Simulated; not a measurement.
# MgZnAg2, HSE06: a self-consistent calculation at fixed positions

Program: an electronic-structure code (development build), plane waves with its own PAW datasets. The cell is strained, with displaced atoms. It was generated, and needn't be a real material.

## Input

Lengths are in Å, energies in eV and positions fractional. Keys for the starting density, mixing and convergence are left out.

```yaml
crystal:
  lattice:
    - [0.040874, 3.215889, 3.286984]
    - [3.137767, 0.118695, 3.209163]
    - [3.174654, 3.174954, 0.081809]
  atoms:
    - { symbol: Mg, position: [0.929369, 0.991766, 0.036184] }
    - { symbol: Zn, position: [0.525895, 0.459116, 0.541614] }
    - { symbol: Ag, position: [0.223281, 0.250303, 0.267431] }
    - { symbol: Ag, position: [0.74487, 0.740539, 0.782649] }
kpoints:
  mp_grid: { grid: [3, 3, 3], shift: [0, 0, 0] }
magnetization:
  spin_polarized: false
scf:
  occupations: { method: fermi_dirac, width: 0.053 }
hamiltonian:
  pseudopotentials: { kind: paw }
  xc: hse06
basis:
  ecutwfc: 420
```

## Result

The hybrid ran on the mesh above. Its free energy and density were then corrected to a 5×5×5 mesh, by adding the change that a PBE run showed between the two meshes.

- Free energy: -20430.8772 eV per cell, -5107.7193 eV per atom (its zero depends on the PAW datasets)
- Valence electrons: 60
- k-points at the start of the run: 14
- Spin: not polarised

Electrons near each atom are the smooth valence density's integral over a sphere (radii in Å: Mg 1.40, Zn 1.40, Ag 1.40). The spheres may overlap, only waves up to 11 Å⁻¹ are summed, and the values aren't ionic charges.

| Atom | Electrons |
|---|---|
| Mg 1 | 9.23 |
| Zn 2 | 11.38 |
| Ag 3 | 18.26 |
| Ag 4 | 18.25 |

Long-wave Fourier components of the smooth valence density, as its integral over the cell times exp(-iG·r), in electrons:

| h k l | d, Å | Re | Im |
|---|---|---|---|
| 1 1 1 | 3.740 | -4.24 | 3.71 |
| 1 0 0 | 3.675 | -0.30 | 5.03 |
| 0 0 1 | 3.615 | -0.13 | 0.46 |
| 0 1 0 | 3.558 | -2.15 | -1.97 |
| 1 1 0 | 3.204 | -11.1 | 0.93 |
| 0 1 1 | 3.135 | -10.1 | 2.05 |
| 1 0 1 | 3.132 | -10.9 | -0.53 |
| 2 1 1 | 2.298 | 30.9 | 3.14 |
| 1 1 2 | 2.244 | 31.2 | -6.18 |
| 1 2 1 | 2.241 | 31.9 | 2.55 |
| 1 0 -1 | 2.240 | 30.3 | 9.39 |
| 1 -1 0 | 2.189 | 30.4 | 0.84 |
| 0 1 -1 | 2.186 | 30.0 | 8.50 |
| 2 2 1 | 1.956 | -0.23 | 4.59 |

This state isn't known to be the ground state.
